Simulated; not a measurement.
# Lu2Sr2Se4HfB2, r2SCAN: a self-consistent calculation at fixed positions

Program: an electronic-structure code (development build), plane waves with its own PAW datasets. The cell is a stack of two films. It was generated, and needn't be a real material.

## Input

Lengths are in Å, energies in eV and positions fractional. Keys for the starting density, mixing and convergence are left out.

```yaml
crystal:
  lattice:
    - [3.571052, 0.042267, -0.035031]
    - [-1.748922, 3.034237, -0.00967]
    - [-0.21341, -0.191234, 22.314796]
  atoms:
    - { symbol: Lu, position: [0.757986, 0.058477, 0.048576] }
    - { symbol: Lu, position: [0.420509, 0.354651, 0.477332] }
    - { symbol: Sr, position: [0.097078, 0.61459, 0.261587] }
    - { symbol: Sr, position: [0.814399, 0.019958, 0.677133] }
    - { symbol: Se, position: [0.457791, 0.336985, 0.137381] }
    - { symbol: Se, position: [0.05107, 0.646623, 0.547089] }
    - { symbol: Se, position: [0.711659, 0.970573, 0.385891] }
    - { symbol: Se, position: [0.485857, 0.450934, 0.815777] }
    - { symbol: Hf, position: [0.314554, 0.282773, 0.941774] }
    - { symbol: B, position: [0.636664, 0.964535, 0.886723] }
    - { symbol: B, position: [0.976591, 0.591075, 0.888853] }
kpoints:
  mp_grid: { grid: [6, 6, 1], shift: [0.0, 0.0, 0.5] }
magnetization:
  spin_polarized: false
scf:
  occupations: { method: fermi_dirac, width: 0.0152 }
  lower_state_search: "off"
hamiltonian:
  pseudopotentials: { kind: paw }
  xc: r2scan
basis:
  ecutwfc: 500
```

## Result

- Free energy: -74562.6204 eV per cell, -6778.4200 eV per atom (its zero depends on the PAW datasets)
- Energy extrapolated to zero smearing: -74562.6181 eV per cell
- Valence electrons: 166
- k-points at the start of the run: 20
- Spin: not polarised

Electrons near each atom are the smooth valence density's integral over a sphere (radii in Å: Lu 1.40, Sr 1.40, Se 1.40, Hf 1.40, B 1.15). The spheres may overlap, only waves up to 11 Å⁻¹ are summed, and the values aren't ionic charges.

| Atom | Electrons |
|---|---|
| Lu 1 | 22.94 |
| Lu 2 | 23.10 |
| Sr 3 | 8.05 |
| Sr 4 | 8.07 |
| Se 5 | 15.12 |
| Se 6 | 15.39 |
| Se 7 | 15.11 |
| Se 8 | 15.08 |
| Hf 9 | 24.31 |
| B 10 | 2.88 |
| B 11 | 2.91 |

Long-wave Fourier components of the smooth valence density, as its integral over the cell times exp(-iG·r), in electrons:

| h k l | d, Å | Re | Im |
|---|---|---|---|
| 0 0 1 | 22.309 | 12.2 | -2.24 |
| 0 0 2 | 11.155 | 49.9 | 12.1 |
| 0 0 3 | 7.436 | -16.6 | -9.13 |
| 0 0 4 | 5.577 | 6.11 | 1.58 |
| 0 0 5 | 4.462 | -13.8 | -0.21 |
| 0 0 6 | 3.718 | 2.51 | 4.04 |
| 0 0 7 | 3.187 | -21.4 | 21.1 |
| 1 0 0 | 3.114 | -29.2 | -1.01 |
| 1 0 -1 | 3.095 | -20.1 | 1.38 |
| 1 0 1 | 3.074 | -1.46 | 2.33 |
| 0 1 0 | 3.054 | -8.91 | -35.6 |
| 1 -1 0 | 3.051 | 31.7 | 4.99 |
| 0 1 -1 | 3.033 | 11.4 | -13.8 |
| 1 -1 -1 | 3.026 | 6.39 | -2.27 |

This state isn't known to be the ground state.
